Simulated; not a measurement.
# TeK2Na6, a composed functional: a self-consistent calculation at fixed positions

Program: an electronic-structure code (development build), plane waves with its own PAW datasets. The cell is a slab in vacuum. It was generated, and needn't be a real material.

## Input

Lengths are in Å, energies in eV and positions fractional. Keys for the starting density, mixing and convergence are left out.

```yaml
crystal:
  lattice:
    - [6.946707, 0.0, 0.0]
    - [-3.478615, 6.008537, 0.0]
    - [0.0, 0.0, 20.00051331]
  atoms:
    - { symbol: Te, position: [0.833901, 0.162806, 0.49899286] }
    - { symbol: K, position: [0.161558, 0.836872, 0.42498909] }
    - { symbol: K, position: [0.49843, 0.495113, 0.57305677] }
    - { symbol: Na, position: [0.483906, 0.974814, 0.56998753] }
    - { symbol: Na, position: [0.182753, 0.339351, 0.43176591] }
    - { symbol: Na, position: [0.98825, 0.496165, 0.57501091] }
    - { symbol: Na, position: [0.667338, 0.353188, 0.42919082] }
    - { symbol: Na, position: [0.695866, 0.86969, 0.42520791] }
    - { symbol: Na, position: [0.030947, 0.003226, 0.5669422] }
kpoints:
  mp_grid: { grid: [3, 3, 1], shift: [0.0, 0.0, 0.0] }
magnetization:
  spin_polarized: false
scf:
  occupations: { method: fermi_dirac }
  lower_state_search: "off"
hamiltonian:
  pseudopotentials: { kind: paw }
  xc:
    exchange: { pbe: { weight: 1.0, kappa: 0.615, mu: 0.1732 } }
    correlation: { pbe: { weight: 1.0, beta: 0.0618 } }
efield:
  axis: 3
  dipole_correction: true
  amplitude: 0.212
basis:
  ecutwfc: 420
```

## Result

- Free energy: -18863.6821 eV per cell, -2095.9647 eV per atom (its zero depends on the PAW datasets)
- Energy extrapolated to zero smearing: -18863.6180 eV per cell
- Valence electrons: 88
- k-points at the start of the run: 5
- Spin: not polarised

Electrons near each atom are the smooth valence density's integral over a sphere (radii in Å: Te 1.40, K 1.40, Na 1.40). The spheres may overlap, only waves up to 11 Å⁻¹ are summed, and the values aren't ionic charges.

| Atom | Electrons |
|---|---|
| Te 1 | 14.56 |
| K 2 | 7.86 |
| K 3 | 7.86 |
| Na 4 | 8.45 |
| Na 5 | 8.48 |
| Na 6 | 8.46 |
| Na 7 | 8.43 |
| Na 8 | 8.62 |
| Na 9 | 8.45 |

Long-wave Fourier components of the smooth valence density, as its integral over the cell times exp(-iG·r), in electrons:

| h k l | d, Å | Re | Im |
|---|---|---|---|
| 0 0 1 | 20.000 | -79.8 | -0.39 |
| 0 0 2 | 10.000 | 57.8 | 0.51 |
| 0 0 3 | 6.667 | -28.6 | -0.37 |
| 1 -1 0 | 6.016 | -5.58 | 10.4 |
| 1 0 0 | 6.012 | 7.92 | 10.9 |
| 0 1 0 | 6.008 | 7.89 | -12.0 |
| 1 -1 1 | 5.761 | 6.14 | -11.8 |
| 1 -1 -1 | 5.761 | 4.89 | -9.19 |
| 1 0 1 | 5.757 | -6.36 | -10.8 |
| 1 0 -1 | 5.757 | -9.24 | -10.9 |
| 0 1 1 | 5.755 | -8.38 | 11.6 |
| 0 1 -1 | 5.755 | -7.37 | 12.6 |
| 1 -1 2 | 5.155 | -6.53 | 13.2 |
| 1 -1 -2 | 5.155 | -4.08 | 8.45 |

This state isn't known to be the ground state.
